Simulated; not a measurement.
# Ge4Ag8S16Ba4, a composed functional: a self-consistent calculation at fixed positions

Program: an electronic-structure code (development build), plane waves with its own PAW datasets. The cell is a slab in vacuum. It was generated, and needn't be a real material.

## Input

Lengths are in Å, energies in eV and positions fractional. Keys for the starting density, mixing and convergence are left out.

```yaml
crystal:
  lattice:
    - [6.18977, 0.0, 0.0]
    - [-2.383558, -5.779815, 0.0]
    - [0.0, 0.0, 36.94568356]
  atoms:
    - { symbol: Ge, position: [0.432447, 0.545121, 0.23587457] }
    - { symbol: Ge, position: [0.019185, 0.976965, 0.37856677] }
    - { symbol: Ge, position: [0.595476, 0.411442, 0.52077414] }
    - { symbol: Ge, position: [0.166768, 0.835955, 0.66208473] }
    - { symbol: Ag, position: [0.368474, 0.632047, 0.34493489] }
    - { symbol: Ag, position: [0.949536, 0.058606, 0.48485036] }
    - { symbol: Ag, position: [0.526089, 0.482027, 0.62566982] }
    - { symbol: Ag, position: [0.107828, 0.905784, 0.76993253] }
    - { symbol: Ag, position: [0.078509, 0.919588, 0.27103919] }
    - { symbol: Ag, position: [0.656464, 0.343895, 0.4147559] }
    - { symbol: Ag, position: [0.235539, 0.767244, 0.55634533] }
    - { symbol: Ag, position: [0.814203, 0.183799, 0.70044163] }
    - { symbol: S, position: [0.461689, 0.914623, 0.24083345] }
    - { symbol: S, position: [0.040257, 0.354563, 0.38179863] }
    - { symbol: S, position: [0.623799, 0.770003, 0.52541551] }
    - { symbol: S, position: [0.181338, 0.195064, 0.6688102] }
    - { symbol: S, position: [0.260051, 0.362987, 0.2847294] }
    - { symbol: S, position: [0.830929, 0.784024, 0.42612364] }
    - { symbol: S, position: [0.411258, 0.211744, 0.56934384] }
    - { symbol: S, position: [0.990324, 0.640413, 0.71198477] }
    - { symbol: S, position: [0.811805, 0.80826, 0.32878816] }
    - { symbol: S, position: [0.387823, 0.223522, 0.47152803] }
    - { symbol: S, position: [0.976778, 0.65564, 0.61481569] }
    - { symbol: S, position: [0.537875, 0.082296, 0.75553801] }
    - { symbol: S, position: [0.800562, 0.580626, 0.23006747] }
    - { symbol: S, position: [0.380414, 0.999151, 0.37378959] }
    - { symbol: S, position: [0.950774, 0.426844, 0.51403967] }
    - { symbol: S, position: [0.532278, 0.851085, 0.65813147] }
    - { symbol: Ba, position: [0.724904, 0.266501, 0.30683344] }
    - { symbol: Ba, position: [0.297745, 0.695684, 0.44876197] }
    - { symbol: Ba, position: [0.885602, 0.120819, 0.58989266] }
    - { symbol: Ba, position: [0.457623, 0.551374, 0.73406811] }
kpoints:
  mp_grid: { grid: [3, 3, 1], shift: [0.0, 0.0, 0.0] }
magnetization:
  spin_polarized: false
scf:
  occupations: { method: fermi_dirac }
  lower_state_search: "off"
hamiltonian:
  pseudopotentials: { kind: paw }
  xc: { exchange: rpw86, correlation: none }
efield:
  axis: 3
  dipole_correction: true
basis:
  ecutwfc: 420
```

## Result

- Free energy: -115781.4223 eV per cell, -3618.1694 eV per atom (its zero depends on the PAW datasets)
- Energy extrapolated to zero smearing: -115781.3634 eV per cell
- Valence electrons: 344
- k-points at the start of the run: 5
- Spin: not polarised

Electrons near each atom are the smooth valence density's integral over a sphere (radii in Å: Ge 1.40, Ag 1.40, S 1.32, Ba 1.40). The spheres may overlap, only waves up to 11 Å⁻¹ are summed, and the values aren't ionic charges.

| Atom | Electrons |
|---|---|
| Ge 1 | 13.10 |
| Ge 2 | 13.31 |
| Ge 3 | 13.39 |
| Ge 4 | 13.39 |
| Ag 5 | 18.01 |
| Ag 6 | 17.99 |
| Ag 7 | 17.96 |
| Ag 8 | 17.86 |
| Ag 9 | 17.93 |
| Ag 10 | 17.97 |
| Ag 11 | 17.95 |
| Ag 12 | 17.98 |
| S 13 | 5.23 |
| S 14 | 5.39 |
| S 15 | 5.44 |
| S 16 | 5.41 |
| S 17 | 5.42 |
| S 18 | 5.45 |
| S 19 | 5.43 |
| S 20 | 5.38 |
| S 21 | 5.40 |
| S 22 | 5.41 |
| S 23 | 5.47 |
| S 24 | 5.23 |
| S 25 | 5.23 |
| S 26 | 5.46 |
| S 27 | 5.47 |
| S 28 | 5.41 |
| Ba 29 | 7.31 |
| Ba 30 | 7.32 |
| Ba 31 | 7.31 |
| Ba 32 | 7.29 |

Long-wave Fourier components of the smooth valence density, as its integral over the cell times exp(-iG·r), in electrons:

| h k l | d, Å | Re | Im |
|---|---|---|---|
| 0 0 1 | 36.946 | -187 | -1.25 |
| 0 0 2 | 18.473 | -39.0 | -0.17 |
| 0 0 3 | 12.315 | 46.8 | 0.63 |
| 0 0 4 | 9.236 | 33.7 | 2.71 |
| 0 0 5 | 7.389 | -12.2 | -1.07 |
| 0 0 6 | 6.158 | -21.0 | -14.2 |
| 0 1 0 | 5.780 | 10.0 | 19.9 |
| 1 0 0 | 5.722 | 4.24 | -16.4 |
| 0 1 1 | 5.710 | 8.75 | 16.8 |
| 0 1 -1 | 5.710 | -3.66 | -13.6 |
| 1 0 1 | 5.655 | -1.79 | 8.65 |
| 1 0 -1 | 5.655 | 3.64 | -11.5 |
| 0 1 2 | 5.516 | -9.89 | -9.79 |
| 0 1 -2 | 5.516 | -18.2 | -35.4 |

This state isn't known to be the ground state.
